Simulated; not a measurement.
# KRuCl3, a composed functional: a self-consistent calculation at fixed positions

Program: an electronic-structure code (development build), plane waves with its own PAW datasets. The cell is a known structure type with other elements put in, at an estimated volume. It was generated, and needn't be a real material.

## Input

Lengths are in Å, energies in eV and positions fractional. Keys for the starting density, mixing and convergence are left out.

```yaml
crystal:
  lattice:
    - [4.72378629, 0.0, 0.0]
    - [0.0, 4.72378629, 0.0]
    - [0.0, 0.0, 4.72378629]
  atoms:
    - { symbol: K, position: [0.0, 0.0, 0.0] }
    - { symbol: Ru, position: [0.5, 0.5, 0.5] }
    - { symbol: Cl, position: [0.5, 0.5, 0.0] }
    - { symbol: Cl, position: [0.0, 0.5, 0.5] }
    - { symbol: Cl, position: [0.5, 0.0, 0.5] }
kpoints:
  mp_grid: { grid: [4, 4, 4], shift: [0.5, 0.5, 0.5] }
magnetization:
  spin_polarized: false
scf:
  occupations: { method: fermi_dirac }
  lower_state_search: "off"
hamiltonian:
  pseudopotentials: { kind: paw }
  xc:
    exchange: { pbe: { weight: 1.0, kappa: 1.084, mu: 0.151 } }
    correlation: pbesol
basis:
  ecutwfc: 420
```

## Result

- Free energy: -10572.2994 eV per cell, -2114.4599 eV per atom (its zero depends on the PAW datasets)
- Energy extrapolated to zero smearing: -10572.1912 eV per cell
- Valence electrons: 46
- k-points at the start of the run: 4
- Spin: not polarised

Electrons near each atom are the smooth valence density's integral over a sphere (radii in Å: K 1.40, Ru 1.40, Cl 1.28). The spheres may overlap, only waves up to 11 Å⁻¹ are summed, and the values aren't ionic charges.

| Atom | Electrons |
|---|---|
| K 1 | 7.81 |
| Ru 2 | 15.27 |
| Cl 3 | 6.36 |
| Cl 4 | 6.36 |
| Cl 5 | 6.36 |

Long-wave Fourier components of the smooth valence density, as its integral over the cell times exp(-iG·r), in electrons:

| h k l | d, Å | Re | Im |
|---|---|---|---|
| 0 0 1 | 4.724 | -11.3 | 0.00 |
| 0 1 0 | 4.724 | -11.3 | 0.00 |
| 1 0 0 | 4.724 | -11.3 | 0.00 |
| 0 1 1 | 3.340 | 11.9 | 0.00 |
| 0 1 -1 | 3.340 | 11.9 | 0.00 |
| 1 0 1 | 3.340 | 11.9 | 0.00 |
| 1 0 -1 | 3.340 | 11.9 | 0.00 |
| 1 1 0 | 3.340 | 11.9 | 0.00 |
| 1 -1 0 | 3.340 | 11.9 | 0.00 |
| 1 1 1 | 2.727 | 4.82 | 0.00 |
| 1 1 -1 | 2.727 | 4.82 | 0.00 |
| 1 -1 1 | 2.727 | 4.82 | 0.00 |
| 1 -1 -1 | 2.727 | 4.82 | 0.00 |
| 0 0 2 | 2.362 | 18.0 | 0.00 |

This state isn't known to be the ground state.
